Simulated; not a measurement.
# YbSi2Pd2, PBE: a self-consistent calculation at fixed positions

Program: an electronic-structure code (development build), plane waves with its own PAW datasets. The cell is a known structure type with other elements put in, then strained and with its atoms displaced. It was generated, and needn't be a real material.

## Input

Lengths are in Å, energies in eV and positions fractional. Keys for the starting density, mixing and convergence are left out.

```yaml
crystal:
  lattice:
    - [0.015827, 4.043618, 0.029363]
    - [3.940212, 0.015827, -0.015205]
    - [1.996232, 1.99455, -4.719626]
  atoms:
    - { symbol: Yb, position: [0.035105, 0.049873, 0.985171] }
    - { symbol: Si, position: [0.435259, 0.42002, 0.203604] }
    - { symbol: Si, position: [0.5963, 0.605207, 0.789947] }
    - { symbol: Pd, position: [0.722095, 0.253032, 0.505908] }
    - { symbol: Pd, position: [0.217967, 0.75904, 0.530032] }
kpoints:
  mp_grid: { grid: [5, 5, 4], shift: [0.0, 0.0, 0.0] }
magnetization:
  spin_polarized: false
scf:
  occupations: { method: fermi_dirac }
  lower_state_search: "off"
hamiltonian:
  pseudopotentials: { kind: paw }
  xc: pbe
basis:
  ecutwfc: 420
```

## Result

- Free energy: -29014.8190 eV per cell, -5802.9638 eV per atom (its zero depends on the PAW datasets)
- Energy extrapolated to zero smearing: -29014.7358 eV per cell
- Valence electrons: 68
- k-points at the start of the run: 51
- Spin: not polarised

Electrons near each atom are the smooth valence density's integral over a sphere (radii in Å: Yb 1.40, Si 1.40, Pd 1.40). The spheres may overlap, only waves up to 11 Å⁻¹ are summed, and the values aren't ionic charges.

| Atom | Electrons |
|---|---|
| Yb 1 | 22.21 |
| Si 2 | 4.14 |
| Si 3 | 4.38 |
| Pd 4 | 17.75 |
| Pd 5 | 17.70 |

Long-wave Fourier components of the smooth valence density, as its integral over the cell times exp(-iG·r), in electrons:

| h k l | d, Å | Re | Im |
|---|---|---|---|
| 0 0 1 | 4.726 | -8.15 | 5.28 |
| 1 0 0 | 3.737 | 15.1 | -3.67 |
| 1 0 1 | 3.698 | 17.4 | -2.01 |
| 0 1 1 | 3.647 | 12.6 | -3.47 |
| 0 1 0 | 3.627 | 14.9 | -5.41 |
| 1 1 1 | 2.833 | -5.99 | -7.91 |
| 1 -1 0 | 2.811 | -3.97 | -3.56 |
| 1 0 -1 | 2.503 | 12.3 | -5.02 |
| 0 1 2 | 2.470 | 17.8 | -2.70 |
| 1 0 2 | 2.468 | 12.0 | -0.43 |
| 0 1 -1 | 2.451 | 14.4 | -5.58 |
| 1 1 0 | 2.435 | 31.6 | -4.44 |
| 1 -1 -1 | 2.433 | 32.5 | 6.29 |
| 1 1 2 | 2.425 | 32.1 | -6.22 |

This state isn't known to be the ground state.
